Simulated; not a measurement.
# FeS6Rb2K, r2SCAN: a self-consistent calculation at fixed positions

Program: an electronic-structure code (development build), plane waves with its own PAW datasets. The cell is a known structure type with other elements put in, at an estimated volume. It was generated, and needn't be a real material.

## Input

Lengths are in Å, energies in eV and positions fractional. Keys for the starting density, mixing and convergence are left out.

```yaml
crystal:
  lattice:
    - [0.0, 4.806471, 4.806471]
    - [4.806471, 0.0, 4.806471]
    - [4.806471, 4.806471, 0.0]
  atoms:
    - { symbol: Fe, position: [0.0, 0.0, 0.0] }
    - { symbol: S, position: [0.7843, 0.2157, 0.2157] }
    - { symbol: S, position: [0.2157, 0.7843, 0.2157] }
    - { symbol: S, position: [0.2157, 0.7843, 0.7843] }
    - { symbol: S, position: [0.7843, 0.2157, 0.7843] }
    - { symbol: S, position: [0.2157, 0.2157, 0.7843] }
    - { symbol: S, position: [0.7843, 0.7843, 0.2157] }
    - { symbol: Rb, position: [0.25, 0.25, 0.25] }
    - { symbol: Rb, position: [0.75, 0.75, 0.75] }
    - { symbol: K, position: [0.5, 0.5, 0.5] }
kpoints:
  mp_grid: { grid: [3, 3, 3], shift: [0.0, 0.0, 0.0] }
magnetization:
  spin_polarized: false
scf:
  occupations: { method: fermi_dirac }
  lower_state_search: "off"
hamiltonian:
  pseudopotentials: { kind: paw }
  xc: r2scan
basis:
  ecutwfc: 500
```

## Result

- Free energy: -18020.0805 eV per cell, -1802.0081 eV per atom (its zero depends on the PAW datasets)
- Energy extrapolated to zero smearing: -18019.7975 eV per cell
- Valence electrons: 79
- k-points at the start of the run: 4
- Spin: not polarised

Electrons near each atom are the smooth valence density's integral over a sphere (radii in Å: Fe 1.40, S 1.32, Rb 1.40, K 1.40). The spheres may overlap, only waves up to 11 Å⁻¹ are summed, and the values aren't ionic charges.

| Atom | Electrons |
|---|---|
| Fe 1 | 17.63 |
| S 2 | 5.33 |
| S 3 | 5.33 |
| S 4 | 5.33 |
| S 5 | 5.33 |
| S 6 | 5.33 |
| S 7 | 5.33 |
| Rb 8 | 7.49 |
| Rb 9 | 7.49 |
| K 10 | 8.08 |

Long-wave Fourier components of the smooth valence density, as its integral over the cell times exp(-iG·r), in electrons:

| h k l | d, Å | Re | Im |
|---|---|---|---|
| 0 0 1 | 5.550 | 13.0 | 0.00 |
| 0 1 0 | 5.550 | 13.0 | 0.00 |
| 1 0 0 | 5.550 | 13.0 | 0.00 |
| 1 1 1 | 5.550 | 13.0 | 0.00 |
| 0 1 1 | 4.806 | 17.4 | 0.00 |
| 1 0 1 | 4.806 | 17.4 | 0.00 |
| 1 1 0 | 4.806 | 17.4 | 0.00 |
| 0 1 -1 | 3.399 | 22.2 | 0.00 |
| 1 0 -1 | 3.399 | 22.2 | 0.00 |
| 1 1 2 | 3.399 | 22.2 | 0.00 |
| 1 2 1 | 3.399 | 22.2 | 0.00 |
| 1 -1 0 | 3.399 | 22.2 | 0.00 |
| 2 1 1 | 3.399 | 22.2 | 0.00 |
| 0 1 2 | 2.898 | 5.49 | 0.00 |

This state isn't known to be the ground state.
